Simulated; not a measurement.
# Au2Sr2Sb2, PBE: a self-consistent calculation at fixed positions

Program: an electronic-structure code (development build), plane waves with its own PAW datasets. The cell matches entry 1510286 of the Crystallography Open Database, at 0.975 times its volume per atom.

## Input

Lengths are in Å, energies in eV and positions fractional. Keys for the starting density, mixing and convergence are left out.

```yaml
crystal:
  lattice:
    - [2.316289, 4.011929, 0.0]
    - [-2.316289, 4.011929, 0.0]
    - [0.0, 0.0, 8.622623]
  atoms:
    - { symbol: Au, position: [0.0, 0.0, 0.0] }
    - { symbol: Au, position: [0.0, 0.0, 0.5] }
    - { symbol: Sr, position: [0.3333, 0.3334, 0.25] }
    - { symbol: Sr, position: [0.6666, 0.6667, 0.75] }
    - { symbol: Sb, position: [0.3333, 0.3334, 0.75] }
    - { symbol: Sb, position: [0.6666, 0.6667, 0.25] }
kpoints:
  mp_grid: { grid: [5, 5, 2], shift: [0.0, 0.0, 0.0] }
magnetization:
  spin_polarized: false
scf:
  occupations: { method: fermi_dirac }
  lower_state_search: "off"
hamiltonian:
  pseudopotentials: { kind: paw }
  xc: pbe
basis:
  ecutwfc: 420
```

## Result

- Free energy: -46353.5741 eV per cell, -7725.5957 eV per atom (its zero depends on the PAW datasets)
- Energy extrapolated to zero smearing: -46353.5160 eV per cell
- Valence electrons: 88
- k-points at the start of the run: 18
- Spin: not polarised

Electrons near each atom are the smooth valence density's integral over a sphere (radii in Å: Au 1.40, Sr 1.40, Sb 1.40). The spheres may overlap, only waves up to 11 Å⁻¹ are summed, and the values aren't ionic charges.

| Atom | Electrons |
|---|---|
| Au 1 | 17.67 |
| Au 2 | 17.67 |
| Sr 3 | 8.38 |
| Sr 4 | 8.38 |
| Sb 5 | 13.30 |
| Sb 6 | 13.30 |

Long-wave Fourier components of the smooth valence density, as its integral over the cell times exp(-iG·r), in electrons:

| h k l | d, Å | Re | Im |
|---|---|---|---|
| 0 0 2 | 4.311 | -6.10 | 0.00 |
| 0 1 0 | 4.012 | 11.8 | 0.01 |
| 1 0 0 | 4.012 | 11.8 | -0.01 |
| 1 1 0 | 4.012 | 11.8 | 0.00 |
| 0 1 1 | 3.638 | 8.00 | 0.00 |
| 0 1 -1 | 3.638 | -8.00 | 0.00 |
| 1 0 1 | 3.638 | 8.00 | 0.00 |
| 1 0 -1 | 3.638 | -8.00 | 0.00 |
| 1 1 1 | 3.638 | -8.00 | 0.00 |
| 1 1 -1 | 3.638 | 8.00 | 0.00 |
| 0 1 2 | 2.937 | 36.2 | 0.00 |
| 0 1 -2 | 2.937 | 36.2 | 0.00 |
| 1 0 2 | 2.937 | 36.2 | 0.00 |
| 1 0 -2 | 2.937 | 36.2 | 0.00 |

This state isn't known to be the ground state.
